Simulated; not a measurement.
# Be2K2F7Pb, PBE: a self-consistent calculation at fixed positions

Program: an electronic-structure code (development build), plane waves with its own PAW datasets. The cell is a crystal's, with a point defect. It was generated, and needn't be a real material.

## Input

Lengths are in Å, energies in eV and positions fractional. Keys for the starting density, mixing and convergence are left out.

```yaml
crystal:
  lattice:
    - [5.473489, 0.125913, -0.013099]
    - [-2.6277, 4.425202, 0.208154]
    - [-2.716805, 1.724706, 7.107704]
  atoms:
    - { symbol: Be, position: [0.416898, 0.593575, 0.231621] }
    - { symbol: Be, position: [0.604383, 0.417119, 0.760493] }
    - { symbol: K, position: [0.2131, 0.784411, 0.630349] }
    - { symbol: K, position: [0.791393, 0.184048, 0.410173] }
    - { symbol: F, position: [0.322993, 0.682855, 0.97645] }
    - { symbol: F, position: [0.65965, 0.334112, 0.004725] }
    - { symbol: Pb, position: [0.027928, 0.014203, 0.016448] }
    - { symbol: F, position: [0.274995, 0.711116, 0.296666] }
    - { symbol: F, position: [0.293033, 0.272266, 0.287422] }
    - { symbol: F, position: [0.7539, 0.31432, 0.711272] }
    - { symbol: F, position: [0.2809, 0.247272, 0.721893] }
    - { symbol: F, position: [0.739945, 0.749766, 0.70143] }
kpoints:
  mp_grid: { grid: [4, 4, 3], shift: [0.0, 0.5, 0.0] }
magnetization:
  spin_polarized: false
scf:
  occupations: { method: fermi_dirac }
  lower_state_search: "off"
hamiltonian:
  pseudopotentials: { kind: paw }
  xc: pbe
basis:
  ecutwfc: 420
```

## Result

- Free energy: -20837.0223 eV per cell, -1736.4185 eV per atom (its zero depends on the PAW datasets)
- Energy extrapolated to zero smearing: -20836.9675 eV per cell
- Valence electrons: 85
- k-points at the start of the run: 24
- Spin: not polarised

Electrons near each atom are the smooth valence density's integral over a sphere (radii in Å: Be 1.31, K 1.40, F 0.96, Pb 1.40). The spheres may overlap, only waves up to 11 Å⁻¹ are summed, and the values aren't ionic charges.

| Atom | Electrons |
|---|---|
| Be 1 | 5.29 |
| Be 2 | 7.19 |
| K 3 | 7.89 |
| K 4 | 7.87 |
| F 5 | 6.69 |
| F 6 | 6.70 |
| Pb 7 | 11.70 |
| F 8 | 6.78 |
| F 9 | 6.82 |
| F 10 | 6.84 |
| F 11 | 6.78 |
| F 12 | 6.82 |

Long-wave Fourier components of the smooth valence density, as its integral over the cell times exp(-iG·r), in electrons:

| h k l | d, Å | Re | Im |
|---|---|---|---|
| 0 0 1 | 7.014 | 5.50 | 7.77 |
| 1 0 0 | 4.690 | 1.14 | -7.93 |
| 1 -1 -1 | 4.513 | 0.27 | -5.72 |
| 0 1 0 | 4.300 | 1.62 | -5.99 |
| 1 0 -1 | 4.280 | 11.8 | -2.13 |
| 0 1 1 | 4.250 | -0.44 | -1.34 |
| 1 -1 0 | 4.116 | -0.23 | -2.02 |
| 1 0 1 | 3.604 | -8.39 | -1.69 |
| 1 -1 -2 | 3.540 | 3.21 | 6.55 |
| 0 0 2 | 3.507 | -5.18 | -3.33 |
| 0 1 -1 | 3.271 | 2.90 | 1.81 |
| 0 1 2 | 3.206 | 14.3 | 1.21 |
| 1 0 -2 | 3.095 | 5.22 | 8.67 |
| 1 -1 1 | 3.020 | 14.3 | 0.28 |

This state isn't known to be the ground state.
